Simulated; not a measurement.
# N4S4Sr2C4, PBE: a self-consistent calculation at fixed positions

Program: an electronic-structure code (development build), plane waves with its own PAW datasets. The cell is strained, with displaced atoms. It was generated, and needn't be a real material.

## Input

Lengths are in Å, energies in eV and positions fractional. Keys for the starting density, mixing and convergence are left out.

```yaml
crystal:
  lattice:
    - [4.917398, 3.30966, -0.005122]
    - [4.93054, -3.329196, -0.243384]
    - [0.391007, -0.294875, -8.448537]
  atoms:
    - { symbol: "N", position: [0.740084, 0.158242, 0.444886] }
    - { symbol: "N", position: [0.852584, 0.274568, 0.038539] }
    - { symbol: "N", position: [0.283338, 0.858558, 0.553196] }
    - { symbol: "N", position: [0.170091, 0.720816, 0.938112] }
    - { symbol: S, position: [0.277157, 0.337529, 0.314842] }
    - { symbol: S, position: [0.644853, 0.752443, 0.16336] }
    - { symbol: S, position: [0.751251, 0.685356, 0.676715] }
    - { symbol: S, position: [0.345903, 0.233687, 0.829562] }
    - { symbol: Sr, position: [0.098036, 0.926684, 0.234931] }
    - { symbol: Sr, position: [0.920562, 0.093635, 0.77361] }
    - { symbol: C, position: [0.501589, 0.249321, 0.385878] }
    - { symbol: C, position: [0.747582, 0.462494, 0.093783] }
    - { symbol: C, position: [0.486072, 0.769532, 0.598972] }
    - { symbol: C, position: [0.234567, 0.511765, 0.900927] }
kpoints:
  mp_grid: { grid: [4, 4, 2], shift: [0.0, 0.0, 0.0] }
magnetization:
  spin_polarized: false
scf:
  occupations: { method: fermi_dirac }
  lower_state_search: "off"
hamiltonian:
  pseudopotentials: { kind: paw }
  xc: pbe
basis:
  ecutwfc: 420
```

## Result

- Free energy: -13238.4681 eV per cell, -945.6049 eV per atom (its zero depends on the PAW datasets)
- Energy extrapolated to zero smearing: -13238.4681 eV per cell
- Valence electrons: 80
- k-points at the start of the run: 20
- Spin: not polarised

Electrons near each atom are the smooth valence density's integral over a sphere (radii in Å: N 1.02, S 1.32, Sr 1.40, C 1.06). The spheres may overlap, only waves up to 11 Å⁻¹ are summed, and the values aren't ionic charges.

| Atom | Electrons |
|---|---|
| N 1 | 4.86 |
| N 2 | 5.32 |
| N 3 | 5.32 |
| N 4 | 5.21 |
| S 5 | 6.29 |
| S 6 | 5.44 |
| S 7 | 5.76 |
| S 8 | 5.54 |
| Sr 9 | 7.97 |
| Sr 10 | 8.01 |
| C 11 | 4.74 |
| C 12 | 4.57 |
| C 13 | 4.92 |
| C 14 | 4.53 |

Long-wave Fourier components of the smooth valence density, as the integral over the cell of the density times exp(-iG·r), in electrons:

| h k l | d, Å | Re | Im |
|---|---|---|---|
| 0 0 1 | 8.420 | 3.13 | 0.46 |
| 1 0 0 | 5.494 | 3.64 | -1.17 |
| 0 1 0 | 5.493 | 6.90 | -1.31 |
| 1 1 0 | 4.913 | 12.5 | -2.14 |
| 0 1 1 | 4.823 | -10.2 | -0.46 |
| 1 0 -1 | 4.641 | 9.70 | -1.74 |
| 1 0 1 | 4.563 | 9.51 | 1.50 |
| 0 1 -1 | 4.407 | -5.84 | -1.26 |
| 1 1 1 | 4.382 | 2.03 | -1.66 |
| 0 0 2 | 4.210 | -4.63 | 1.55 |
| 1 1 -1 | 4.118 | 1.49 | 0.72 |
| 0 1 2 | 3.513 | 8.87 | 0.04 |
| 1 0 -2 | 3.372 | -16.0 | 0.43 |
| 1 1 2 | 3.316 | -15.9 | 0.60 |

This state isn't known to be the ground state.
